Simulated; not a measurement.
# Ir2LiO6Ag3, LDA: a self-consistent calculation at fixed positions

Program: an electronic-structure code (development build), plane waves with its own PAW datasets. The cell is a slab in vacuum. It was generated, and needn't be a real material.

## Input

Lengths are in Å, energies in eV and positions fractional. Keys for the starting density, mixing and convergence are left out.

```yaml
crystal:
  lattice:
    - [5.061683, 0.0, 0.0]
    - [-2.593728, 4.562658, 0.0]
    - [0.0, 0.0, 21.41179275]
  atoms:
    - { symbol: Ir, position: [0.448824, 0.782954, 0.45265794] }
    - { symbol: Ir, position: [0.7869, 0.445993, 0.45374389] }
    - { symbol: Li, position: [0.120982, 0.122868, 0.45428248] }
    - { symbol: O, position: [0.453728, 0.454518, 0.3969775] }
    - { symbol: O, position: [0.770033, 0.770852, 0.51166902] }
    - { symbol: O, position: [0.777366, 0.116035, 0.40552957] }
    - { symbol: O, position: [0.103899, 0.438893, 0.50396697] }
    - { symbol: O, position: [0.43666, 0.090431, 0.50379171] }
    - { symbol: O, position: [0.119361, 0.784901, 0.40436004] }
    - { symbol: Ag, position: [0.123089, 0.451311, 0.60297801] }
    - { symbol: Ag, position: [0.453258, 0.111051, 0.6030225] }
    - { symbol: Ag, position: [0.788544, 0.786767, 0.60194599] }
kpoints:
  mp_grid: { grid: [4, 4, 1], shift: [0.0, 0.0, 0.0] }
magnetization:
  spin_polarized: false
scf:
  occupations: { method: fermi_dirac }
  lower_state_search: "off"
hamiltonian:
  pseudopotentials: { kind: paw }
  xc: lda
efield:
  axis: 3
  dipole_correction: true
  amplitude: -0.015
basis:
  ecutwfc: 420
```

## Result

- Free energy: -49222.7956 eV per cell, -4101.8996 eV per atom (its zero depends on the PAW datasets)
- Energy extrapolated to zero smearing: -49222.6427 eV per cell
- Valence electrons: 130
- k-points at the start of the run: 10
- Spin: not polarised

Electrons near each atom are the smooth valence density's integral over a sphere (radii in Å: Ir 1.40, Li 1.40, O 0.95, Ag 1.40). The spheres may overlap, only waves up to 11 Å⁻¹ are summed, and the values aren't ionic charges.

| Atom | Electrons |
|---|---|
| Ir 1 | 16.32 |
| Ir 2 | 16.23 |
| Li 3 | 3.66 |
| O 4 | 5.46 |
| O 5 | 5.64 |
| O 6 | 5.56 |
| O 7 | 5.67 |
| O 8 | 5.64 |
| O 9 | 5.55 |
| Ag 10 | 17.98 |
| Ag 11 | 17.97 |
| Ag 12 | 18.14 |

Long-wave Fourier components of the smooth valence density, as its integral over the cell times exp(-iG·r), in electrons:

| h k l | d, Å | Re | Im |
|---|---|---|---|
| 0 0 1 | 21.412 | -112 | 13.7 |
| 0 0 2 | 10.706 | 67.7 | -18.1 |
| 0 0 3 | 7.137 | -14.6 | 9.38 |
| 0 0 4 | 5.353 | -26.6 | 9.15 |
| 0 1 0 | 4.563 | -7.01 | 7.75 |
| 0 1 1 | 4.463 | 8.16 | -4.48 |
| 0 1 -1 | 4.463 | 4.98 | -10.2 |
| 1 -1 0 | 4.452 | -12.0 | 1.00 |
| 1 0 0 | 4.400 | -7.85 | 6.57 |
| 1 -1 1 | 4.359 | 11.2 | 2.13 |
| 1 -1 -1 | 4.359 | 11.6 | -3.89 |
| 1 0 1 | 4.310 | 9.07 | -3.83 |
| 1 0 -1 | 4.310 | 5.35 | -8.93 |
| 0 0 5 | 4.282 | 43.0 | -29.0 |

This state isn't known to be the ground state.
